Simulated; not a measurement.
# Pb2Tl4Hf2Se8, PBE: a self-consistent calculation at fixed positions

Program: an electronic-structure code (development build), plane waves with its own PAW datasets. The cell is a slab in vacuum. It was generated, and needn't be a real material.

## Input

Lengths are in Å, energies in eV and positions fractional. Keys for the starting density, mixing and convergence are left out.

```yaml
crystal:
  lattice:
    - [8.67208, 0.0, 0.0]
    - [-4.338705, -8.163022, 0.0]
    - [0.0, 0.0, 15.751817]
  atoms:
    - { symbol: Pb, position: [0.597981, 0.965043, 0.049096] }
    - { symbol: Pb, position: [0.269019, 0.817171, 0.260044] }
    - { symbol: Tl, position: [0.111302, 0.441622, 0.063053] }
    - { symbol: Tl, position: [0.609161, 0.492002, 0.030828] }
    - { symbol: Tl, position: [0.76817, 0.333267, 0.261076] }
    - { symbol: Tl, position: [0.245618, 0.254809, 0.282812] }
    - { symbol: Hf, position: [0.085478, 0.987194, 0.036753] }
    - { symbol: Hf, position: [0.811769, 0.842046, 0.286311] }
    - { symbol: Se, position: [0.899538, 0.696096, 0.172787] }
    - { symbol: Se, position: [0.107838, 0.965161, 0.364155] }
    - { symbol: Se, position: [0.93254, 0.078317, 0.142975] }
    - { symbol: Se, position: [0.671088, 0.568829, 0.387686] }
    - { symbol: Se, position: [0.094507, 0.540658, 0.397675] }
    - { symbol: Se, position: [0.361604, 0.084873, 0.155644] }
    - { symbol: Se, position: [0.638258, 0.989905, 0.368466] }
    - { symbol: Se, position: [0.455268, 0.623772, 0.162631] }
kpoints:
  mp_grid: { grid: [3, 3, 1], shift: [0.0, 0.5, 0.0] }
magnetization:
  spin_polarized: false
scf:
  occupations: { method: fermi_dirac }
  lower_state_search: "off"
hamiltonian:
  pseudopotentials: { kind: paw }
  xc: pbe
basis:
  ecutwfc: 420
```

## Result

- Free energy: -144785.4503 eV per cell, -9049.0906 eV per atom (its zero depends on the PAW datasets)
- Energy extrapolated to zero smearing: -144785.2080 eV per cell
- Valence electrons: 260
- k-points at the start of the run: 5
- Spin: not polarised

Electrons near each atom are the smooth valence density's integral over a sphere (radii in Å: Pb 1.40, Tl 1.40, Hf 1.40, Se 1.40). The spheres may overlap, only waves up to 11 Å⁻¹ are summed, and the values aren't ionic charges.

| Atom | Electrons |
|---|---|
| Pb 1 | 11.81 |
| Pb 2 | 11.87 |
| Tl 3 | 11.14 |
| Tl 4 | 11.13 |
| Tl 5 | 11.12 |
| Tl 6 | 11.20 |
| Hf 7 | 23.68 |
| Hf 8 | 23.79 |
| Se 9 | 14.99 |
| Se 10 | 15.04 |
| Se 11 | 15.05 |
| Se 12 | 14.74 |
| Se 13 | 14.62 |
| Se 14 | 14.93 |
| Se 15 | 14.80 |
| Se 16 | 14.80 |

Long-wave Fourier components of the smooth valence density, as its integral over the cell times exp(-iG·r), in electrons:

| h k l | d, Å | Re | Im |
|---|---|---|---|
| 0 0 1 | 15.752 | 39.8 | -177 |
| 0 1 0 | 8.163 | 37.8 | 34.3 |
| 0 0 2 | 7.876 | -26.5 | -7.55 |
| 1 -1 0 | 7.660 | 43.4 | -13.2 |
| 1 0 0 | 7.658 | 28.5 | 11.0 |
| 0 1 1 | 7.248 | 48.5 | -35.6 |
| 0 1 -1 | 7.248 | -7.92 | 17.0 |
| 1 -1 1 | 6.888 | 11.9 | -30.0 |
| 1 -1 -1 | 6.888 | 28.6 | 25.8 |
| 1 0 1 | 6.887 | 15.0 | -30.4 |
| 1 0 -1 | 6.887 | -8.51 | 4.74 |
| 0 1 2 | 5.668 | -18.1 | -23.5 |
| 0 1 -2 | 5.668 | 4.52 | -5.59 |
| 1 -1 2 | 5.491 | -1.43 | -5.50 |

This state isn't known to be the ground state.
